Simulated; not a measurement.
# Mn, PBE: a self-consistent calculation at fixed positions

Program: an electronic-structure code (development build), plane waves with its own PAW datasets. The system is an isolated atom, molecule or cluster in a periodic box.

## Input

Lengths are in Å, energies in eV and positions fractional. Keys for the starting density, mixing and convergence are left out.

```yaml
crystal:
  lattice:
    - [9.66555, 0.0, 0.0]
    - [0.0, 9.66555, 0.0]
    - [0.0, 0.0, 9.66555]
  atoms:
    - { symbol: Mn, position: [0.5, 0.5, 0.5], spin: 5.0 }
kpoints:
  mp_grid: { grid: [1, 1, 1], shift: [0.0, 0.0, 0.0] }
magnetization:
  spin_polarized: true
scf:
  occupations: { method: fermi_dirac, width: 0.0175 }
hamiltonian:
  pseudopotentials: { kind: paw }
  xc: pbe
basis:
  ecutwfc: 420
```

## Result

- Free energy: -3894.9669 eV per cell, -3894.9669 eV per atom (its zero depends on the PAW datasets)
- Energy extrapolated to zero smearing: -3894.9669 eV per cell
- Valence electrons: 15
- k-points at the start of the run: 1
- Spin: collinear
- Total spin moment of the cell: about 5.0 μB

Electrons near each atom are the smooth valence density's integral over a sphere (radii in Å: Mn 1.40). The spheres may overlap, only waves up to 11 Å⁻¹ are summed, and the values aren't ionic charges. The spin moments are the program's own, from other spheres that don't overlap.

| Atom | Electrons | Spin moment, μB |
|---|---|---|
| Mn 1 | 13.53 | 5.00 |

Long-wave Fourier components of the smooth valence density, as its integral over the cell times exp(-iG·r), in electrons:

| h k l | d, Å | Re | Im |
|---|---|---|---|
| 0 0 1 | 9.666 | -14.3 | 0.00 |
| 0 1 0 | 9.666 | -14.3 | 0.00 |
| 1 0 0 | 9.666 | -14.3 | 0.00 |
| 0 1 1 | 6.835 | 13.6 | 0.00 |
| 0 1 -1 | 6.835 | 13.6 | 0.00 |
| 1 0 1 | 6.835 | 13.6 | 0.00 |
| 1 0 -1 | 6.835 | 13.6 | 0.00 |
| 1 1 0 | 6.835 | 13.6 | 0.00 |
| 1 -1 0 | 6.835 | 13.6 | 0.00 |
| 1 1 1 | 5.580 | -13.1 | 0.00 |
| 1 1 -1 | 5.580 | -13.1 | 0.00 |
| 1 -1 1 | 5.580 | -13.1 | 0.00 |
| 1 -1 -1 | 5.580 | -13.1 | 0.00 |
| 0 0 2 | 4.833 | 12.6 | 0.00 |

This state isn't known to be the ground state.
